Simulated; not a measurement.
# Ba2WO6Ru, a composed functional: a self-consistent calculation at fixed positions

Program: an electronic-structure code (development build), plane waves with its own PAW datasets. The cell is a known structure type with other elements put in, at an estimated volume. It was generated, and needn't be a real material.

## Input

Lengths are in Å, energies in eV and positions fractional. Keys for the starting density, mixing and convergence are left out.

```yaml
crystal:
  lattice:
    - [0.0, 4.152317, 4.152317]
    - [4.152317, 0.0, 4.152317]
    - [4.152317, 4.152317, 0.0]
  atoms:
    - { symbol: Ba, position: [0.25, 0.25, 0.25] }
    - { symbol: Ba, position: [0.75, 0.75, 0.75] }
    - { symbol: W, position: [0.0, 0.0, 0.0] }
    - { symbol: O, position: [0.7682, 0.2318, 0.2318] }
    - { symbol: O, position: [0.2318, 0.7682, 0.2318] }
    - { symbol: O, position: [0.2318, 0.7682, 0.7682] }
    - { symbol: O, position: [0.7682, 0.2318, 0.7682] }
    - { symbol: O, position: [0.2318, 0.2318, 0.7682] }
    - { symbol: O, position: [0.7682, 0.7682, 0.2318] }
    - { symbol: Ru, position: [0.5, 0.5, 0.5] }
kpoints:
  mp_grid: { grid: [2, 2, 2], shift: [0, 0, 0] }
magnetization:
  spin_polarized: false
scf:
  occupations: { method: fermi_dirac }
hamiltonian:
  pseudopotentials: { kind: paw }
  xc: { exchange: pbe, correlation: pbe, exx: { coeff: 0.425 } }
basis:
  ecutwfc: 420
```

## Result

The hybrid ran on the mesh above. Its free energy and density were then corrected to a 4×4×4 mesh, by adding the change that a PBE run showed between the two meshes.

- Free energy: -31586.7693 eV per cell, -3158.6769 eV per atom (its zero depends on the PAW datasets)
- Valence electrons: 86
- k-points at the start of the run: 3
- Spin: not polarised

Electrons near each atom are the smooth valence density's integral over a sphere (radii in Å: Ba 1.40, W 1.40, O 0.95, Ru 1.40). The spheres may overlap, only waves up to 11 Å⁻¹ are summed, and the values aren't ionic charges.

| Atom | Electrons |
|---|---|
| Ba 1 | 7.32 |
| Ba 2 | 7.32 |
| W 3 | 13.33 |
| O 4 | 5.78 |
| O 5 | 5.78 |
| O 6 | 5.78 |
| O 7 | 5.78 |
| O 8 | 5.78 |
| O 9 | 5.78 |
| Ru 10 | 14.79 |

Long-wave Fourier components of the smooth valence density, as its integral over the cell times exp(-iG·r), in electrons:

| h k l | d, Å | Re | Im |
|---|---|---|---|
| 0 0 1 | 4.795 | 1.17 | 0.00 |
| 0 1 0 | 4.795 | 1.17 | 0.00 |
| 1 0 0 | 4.795 | 1.17 | 0.00 |
| 1 1 1 | 4.795 | 1.17 | 0.00 |
| 0 1 1 | 4.152 | 21.3 | 0.00 |
| 1 0 1 | 4.152 | 21.3 | 0.00 |
| 1 1 0 | 4.152 | 21.3 | 0.00 |
| 0 1 -1 | 2.936 | 14.2 | 0.00 |
| 1 0 -1 | 2.936 | 14.2 | 0.00 |
| 1 1 2 | 2.936 | 14.2 | 0.00 |
| 1 2 1 | 2.936 | 14.2 | 0.00 |
| 1 -1 0 | 2.936 | 14.2 | 0.00 |
| 2 1 1 | 2.936 | 14.2 | 0.00 |
| 1 2 2 | 2.504 | -3.29 | 0.00 |

This state isn't known to be the ground state.
